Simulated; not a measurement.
# B4Rh6Ce2, PBE: a self-consistent calculation at fixed positions

Program: an electronic-structure code (development build), plane waves with its own PAW datasets. The cell matches entry 1510972 of the Crystallography Open Database, at 0.989 times its volume per atom.

## Input

Lengths are in Å, energies in eV and positions fractional. Keys for the starting density, mixing and convergence are left out.

```yaml
crystal:
  lattice:
    - [5.47928982, 0.0, 0.0]
    - [-2.73964491, 4.7452005, 0.0]
    - [0.0, 0.0, 6.14788474]
  atoms:
    - { symbol: B, position: [0.3333, 0.6667, 0.0] }
    - { symbol: B, position: [0.3333, 0.6667, 0.5] }
    - { symbol: B, position: [0.6666, 0.3333, 0.0] }
    - { symbol: B, position: [0.6666, 0.3333, 0.5] }
    - { symbol: Rh, position: [0.5, 0.0, 0.25], spin: 1.0 }
    - { symbol: Rh, position: [0.5, 0.0, 0.75], spin: 1.0 }
    - { symbol: Rh, position: [0.5, 0.5, 0.25], spin: 1.0 }
    - { symbol: Rh, position: [0.5, 0.5, 0.75], spin: 1.0 }
    - { symbol: Rh, position: [0.0, 0.5, 0.25], spin: 1.0 }
    - { symbol: Rh, position: [0.0, 0.5, 0.75], spin: 1.0 }
    - { symbol: Ce, position: [0.0, 0.0, 0.0], spin: 1.0 }
    - { symbol: Ce, position: [0.0, 0.0, 0.5], spin: 1.0 }
kpoints:
  mp_grid: { grid: [4, 4, 3], shift: [0.0, 0.0, 0.0] }
magnetization:
  spin_polarized: true
scf:
  occupations: { method: gaussian, width: 0.0264 }
hamiltonian:
  pseudopotentials: { kind: paw }
  xc: pbe
basis:
  ecutwfc: 420
```

## Result

- Free energy: -52200.5281 eV per cell, -4350.0440 eV per atom (its zero depends on the PAW datasets)
- Energy extrapolated to zero smearing: -52200.5269 eV per cell
- Valence electrons: 138
- k-points at the start of the run: 14
- Spin: collinear
- Total spin moment of the cell: about 0.9 μB

Electrons near each atom are the smooth valence density's integral over a sphere (radii in Å: B 1.15, Rh 1.40, Ce 1.40). The spheres may overlap, only waves up to 11 Å⁻¹ are summed, and the values aren't ionic charges. The spin moments are the program's own, from other spheres that don't overlap.

| Atom | Electrons | Spin moment, μB |
|---|---|---|
| B 1 | 3.02 | -0.01 |
| B 2 | 3.02 | -0.01 |
| B 3 | 3.02 | -0.01 |
| B 4 | 3.02 | -0.01 |
| Rh 5 | 16.64 | -0.03 |
| Rh 6 | 16.64 | -0.03 |
| Rh 7 | 16.64 | -0.03 |
| Rh 8 | 16.64 | -0.03 |
| Rh 9 | 16.64 | -0.03 |
| Rh 10 | 16.64 | -0.03 |
| Ce 11 | 9.46 | 0.51 |
| Ce 12 | 9.46 | 0.51 |

Long-wave Fourier components of the smooth valence density, as its integral over the cell times exp(-iG·r), in electrons:

| h k l | d, Å | Re | Im |
|---|---|---|---|
| 1 0 0 | 4.745 | -16.4 | 0.00 |
| 1 -1 0 | 4.745 | -16.4 | 0.00 |
| 0 1 0 | 4.745 | -16.4 | 0.00 |
| 0 0 2 | 3.074 | -50.3 | 0.00 |
| 2 -1 0 | 2.740 | -7.74 | 0.00 |
| 1 1 0 | 2.740 | -7.74 | 0.00 |
| 1 -2 0 | 2.740 | -7.74 | 0.00 |
| 1 0 2 | 2.580 | 23.1 | 0.00 |
| 1 0 -2 | 2.580 | 23.1 | 0.00 |
| 1 -1 2 | 2.580 | 23.1 | 0.00 |
| 1 -1 -2 | 2.580 | 23.1 | 0.00 |
| 0 1 2 | 2.580 | 23.1 | 0.00 |
| 0 1 -2 | 2.580 | 23.1 | 0.00 |
| 2 0 0 | 2.373 | 54.2 | 0.00 |

This state isn't known to be the ground state. An open f shell has many self-consistent states, and a run often ends in a higher one.
